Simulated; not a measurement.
# CoC2N2S2, r2SCAN +U: a self-consistent calculation at fixed positions

Program: an electronic-structure code (development build), plane waves with its own PAW datasets. The cell matches entry 4330304 of the Crystallography Open Database, at 0.961 times its volume per atom.

## Input

Lengths are in Å, energies in eV and positions fractional. Keys for the starting density, mixing and convergence are left out.

```yaml
crystal:
  lattice:
    - [5.22776491, 1.83784609, 0.0]
    - [5.22776491, -1.83784609, 0.0]
    - [1.66296396, 0.0, -5.852616]
  atoms:
    - { symbol: Co, position: [0.0, 0.0, 0.0] }
    - { symbol: C, position: [0.76443, 0.76443, 0.78138] }
    - { symbol: C, position: [0.23557, 0.23557, 0.21862] }
    - { symbol: "N", position: [0.86195, 0.86195, 0.82706] }
    - { symbol: "N", position: [0.13805, 0.13805, 0.17294] }
    - { symbol: S, position: [0.61852, 0.61852, 0.73194] }
    - { symbol: S, position: [0.38148, 0.38148, 0.26806] }
kpoints:
  mp_grid: { grid: [5, 5, 3], shift: [0.5, 0.5, 0.5] }
magnetization:
  spin_polarized: true
scf:
  occupations: { method: fermi_dirac }
hamiltonian:
  pseudopotentials: { kind: paw }
  xc: r2scan
  hubbard:
    projectors: atomic
    sites: [{ species: Co, l: d, u: 2.43, j: 0.78 }]
basis:
  ecutwfc: 500
```

## Result

- Free energy: -8214.7577 eV per cell, -1173.5368 eV per atom (its zero depends on the PAW datasets)
- Energy extrapolated to zero smearing: -8214.7577 eV per cell
- Valence electrons: 47
- k-points at the start of the run: 24
- Spin: collinear
- Total spin moment of the cell: about 3.0 μB

Electrons near each atom are the smooth valence density's integral over a sphere (radii in Å: Co 1.39, C 1.06, N 1.02, S 1.32). The spheres may overlap, only waves up to 11 Å⁻¹ are summed, and the values aren't ionic charges. The spin moments are the program's own, from other spheres that don't overlap.

| Atom | Electrons | Spin moment, μB |
|---|---|---|
| Co 1 | 16.37 | 2.48 |
| C 2 | 5.02 | 0.00 |
| C 3 | 5.02 | 0.00 |
| N 4 | 5.49 | 0.03 |
| N 5 | 5.49 | 0.03 |
| S 6 | 5.74 | 0.04 |
| S 7 | 5.74 | 0.04 |

Eigenvalues of the Hubbard occupation matrices (spin up; spin down):

- Co 1 3d: 0.99 0.99 1.00 1.00 1.00; 0.06 0.21 0.27 0.98 0.99

Long-wave Fourier components of the smooth valence density, as its integral over the cell times exp(-iG·r), in electrons:

| h k l | d, Å | Re | Im |
|---|---|---|---|
| 0 0 1 | 5.853 | 19.8 | 0.00 |
| 1 1 0 | 5.029 | 7.94 | 0.00 |
| 1 1 1 | 4.465 | 12.3 | 0.00 |
| 0 1 0 | 3.452 | 13.9 | 0.00 |
| 1 0 0 | 3.452 | 13.9 | 0.00 |
| 1 1 -1 | 3.384 | 12.7 | 0.00 |
| 0 1 1 | 3.104 | 2.39 | 0.00 |
| 1 0 1 | 3.104 | 2.39 | 0.00 |
| 0 0 2 | 2.926 | -0.15 | 0.00 |
| 1 1 2 | 2.897 | 9.63 | 0.00 |
| 0 1 -1 | 2.858 | 26.2 | 0.00 |
| 1 0 -1 | 2.858 | 26.2 | 0.00 |
| 2 2 1 | 2.580 | 13.7 | 0.00 |
| 2 2 0 | 2.514 | 5.28 | 0.00 |

This state isn't known to be the ground state.
